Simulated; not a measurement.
# Pr2Rb2Se8, PBE: a self-consistent calculation at fixed positions

Program: an electronic-structure code (development build), plane waves with its own PAW datasets. The cell is a known structure type with other elements put in, then strained and with its atoms displaced. It was generated, and needn't be a real material.

## Input

Lengths are in Å, energies in eV and positions fractional. Keys for the starting density, mixing and convergence are left out.

```yaml
crystal:
  lattice:
    - [6.495289, -0.063054, 0.006108]
    - [-0.063054, 6.628487, -0.074516]
    - [0.00799, -0.097471, 8.381743]
  atoms:
    - { symbol: Pr, position: [0.22017, 0.296322, 0.513338] }
    - { symbol: Pr, position: [0.72174, 0.714657, 0.527645] }
    - { symbol: Rb, position: [0.242592, 0.227361, 0.02003] }
    - { symbol: Rb, position: [0.758473, 0.743706, 0.996424] }
    - { symbol: Se, position: [0.638469, 0.104109, 0.306411] }
    - { symbol: Se, position: [0.382812, 0.675582, 0.29863] }
    - { symbol: Se, position: [0.863515, 0.375285, 0.289525] }
    - { symbol: Se, position: [0.106364, 0.863454, 0.316207] }
    - { symbol: Se, position: [0.627179, 0.387069, 0.724543] }
    - { symbol: Se, position: [0.410142, 0.882444, 0.708711] }
    - { symbol: Se, position: [0.879602, 0.11371, 0.734602] }
    - { symbol: Se, position: [0.092982, 0.608494, 0.73927] }
kpoints:
  mp_grid: { grid: [3, 3, 2], shift: [0.0, 0.5, 0.5] }
magnetization:
  spin_polarized: false
scf:
  occupations: { method: fermi_dirac }
  lower_state_search: "off"
hamiltonian:
  pseudopotentials: { kind: paw }
  xc: pbe
basis:
  ecutwfc: 420
```

## Result

- Free energy: -64167.6636 eV per cell, -5347.3053 eV per atom (its zero depends on the PAW datasets)
- Energy extrapolated to zero smearing: -64167.1791 eV per cell
- Valence electrons: 172
- k-points at the start of the run: 9
- Spin: not polarised

Electrons near each atom are the smooth valence density's integral over a sphere (radii in Å: Pr 1.40, Rb 1.40, Se 1.40). The spheres may overlap, only waves up to 11 Å⁻¹ are summed, and the values aren't ionic charges.

| Atom | Electrons |
|---|---|
| Pr 1 | 10.31 |
| Pr 2 | 10.42 |
| Rb 3 | 7.47 |
| Rb 4 | 7.49 |
| Se 5 | 15.01 |
| Se 6 | 15.18 |
| Se 7 | 15.08 |
| Se 8 | 15.11 |
| Se 9 | 15.00 |
| Se 10 | 14.91 |
| Se 11 | 14.92 |
| Se 12 | 14.94 |

Long-wave Fourier components of the smooth valence density, as its integral over the cell times exp(-iG·r), in electrons:

| h k l | d, Å | Re | Im |
|---|---|---|---|
| 0 0 1 | 8.380 | -35.2 | 4.75 |
| 0 1 0 | 6.626 | -0.92 | 5.20 |
| 1 0 0 | 6.494 | 1.88 | 8.05 |
| 0 1 -1 | 5.256 | -1.40 | 1.40 |
| 0 1 1 | 5.141 | 3.28 | -7.93 |
| 1 0 1 | 5.137 | 0.04 | 0.01 |
| 1 0 -1 | 5.129 | 5.77 | 0.09 |
| 1 -1 0 | 4.683 | -25.1 | 4.90 |
| 1 1 0 | 4.594 | 16.1 | -6.59 |
| 0 0 2 | 4.190 | -62.5 | 11.5 |
| 1 -1 1 | 4.119 | 9.10 | 2.05 |
| 1 -1 -1 | 4.058 | 8.25 | -8.52 |
| 1 1 -1 | 4.054 | -5.25 | 9.20 |
| 1 1 1 | 4.004 | -8.91 | -3.50 |

This state isn't known to be the ground state.
